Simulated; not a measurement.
# Tl8Au2Rb2, RPBE: a self-consistent calculation at fixed positions

Program: an electronic-structure code (development build), plane waves with its own PAW datasets. The cell is a known structure type with other elements put in, at an estimated volume. It was generated, and needn't be a real material.

## Input

Lengths are in Å, energies in eV and positions fractional. Keys for the starting density, mixing and convergence are left out.

```yaml
crystal:
  lattice:
    - [6.367367, 0.0, 6.287386]
    - [0.0, 6.151051, 0.0]
    - [-3.827302, 0.0, 6.287386]
  atoms:
    - { symbol: Tl, position: [0.1183, 0.9835, 0.26] }
    - { symbol: Tl, position: [0.3817, 0.4835, 0.24] }
    - { symbol: Tl, position: [0.8817, 0.0165, 0.74] }
    - { symbol: Tl, position: [0.6183, 0.5165, 0.76] }
    - { symbol: Tl, position: [0.1691, 0.2949, 0.8728] }
    - { symbol: Tl, position: [0.3309, 0.7949, 0.6272] }
    - { symbol: Tl, position: [0.8309, 0.7051, 0.1272] }
    - { symbol: Tl, position: [0.6691, 0.2051, 0.3728] }
    - { symbol: Au, position: [0.0, 0.0, 0.0] }
    - { symbol: Au, position: [0.5, 0.5, 0.5] }
    - { symbol: Rb, position: [0.0, 0.5, 0.5] }
    - { symbol: Rb, position: [0.5, 0.0, 0.0] }
kpoints:
  mp_grid: { grid: [2, 3, 3], shift: [0.0, 0.0, 0.0] }
magnetization:
  spin_polarized: false
scf:
  occupations: { method: fermi_dirac, width: 0.0631 }
  lower_state_search: "off"
hamiltonian:
  pseudopotentials: { kind: paw }
  xc: rpbe
basis:
  ecutwfc: 420
```

## Result

- Free energy: -124540.2025 eV per cell, -10378.3502 eV per atom (its zero depends on the PAW datasets)
- Energy extrapolated to zero smearing: -124540.1704 eV per cell
- Valence electrons: 160
- k-points at the start of the run: 8
- Spin: not polarised

Electrons near each atom are the smooth valence density's integral over a sphere (radii in Å: Tl 1.40, Au 1.40, Rb 1.40). The spheres may overlap, only waves up to 11 Å⁻¹ are summed, and the values aren't ionic charges.

| Atom | Electrons |
|---|---|
| Tl 1 | 11.44 |
| Tl 2 | 11.44 |
| Tl 3 | 11.44 |
| Tl 4 | 11.44 |
| Tl 5 | 11.39 |
| Tl 6 | 11.39 |
| Tl 7 | 11.39 |
| Tl 8 | 11.39 |
| Au 9 | 18.49 |
| Au 10 | 18.49 |
| Rb 11 | 7.50 |
| Rb 12 | 7.50 |

Long-wave Fourier components of the smooth valence density, as its integral over the cell times exp(-iG·r), in electrons:

| h k l | d, Å | Re | Im |
|---|---|---|---|
| 1 0 1 | 6.287 | 30.1 | 0.00 |
| 1 1 0 | 5.024 | 43.0 | 0.00 |
| 1 -1 0 | 5.024 | 43.0 | 0.00 |
| 1 0 -1 | 4.996 | 32.5 | 0.00 |
| 0 1 1 | 4.667 | 33.0 | 0.00 |
| 0 1 -1 | 4.667 | 33.0 | 0.00 |
| 1 1 1 | 4.397 | -6.68 | 0.00 |
| 1 -1 1 | 4.397 | 6.68 | 0.00 |
| 2 0 0 | 4.354 | 24.8 | 0.00 |
| 1 1 -1 | 3.878 | -34.6 | 0.00 |
| 1 -1 -1 | 3.878 | 34.6 | 0.00 |
| 0 0 2 | 3.582 | 3.77 | 0.00 |
| 2 1 0 | 3.554 | -22.9 | 0.00 |
| 2 -1 0 | 3.554 | 22.9 | 0.00 |

This state isn't known to be the ground state.
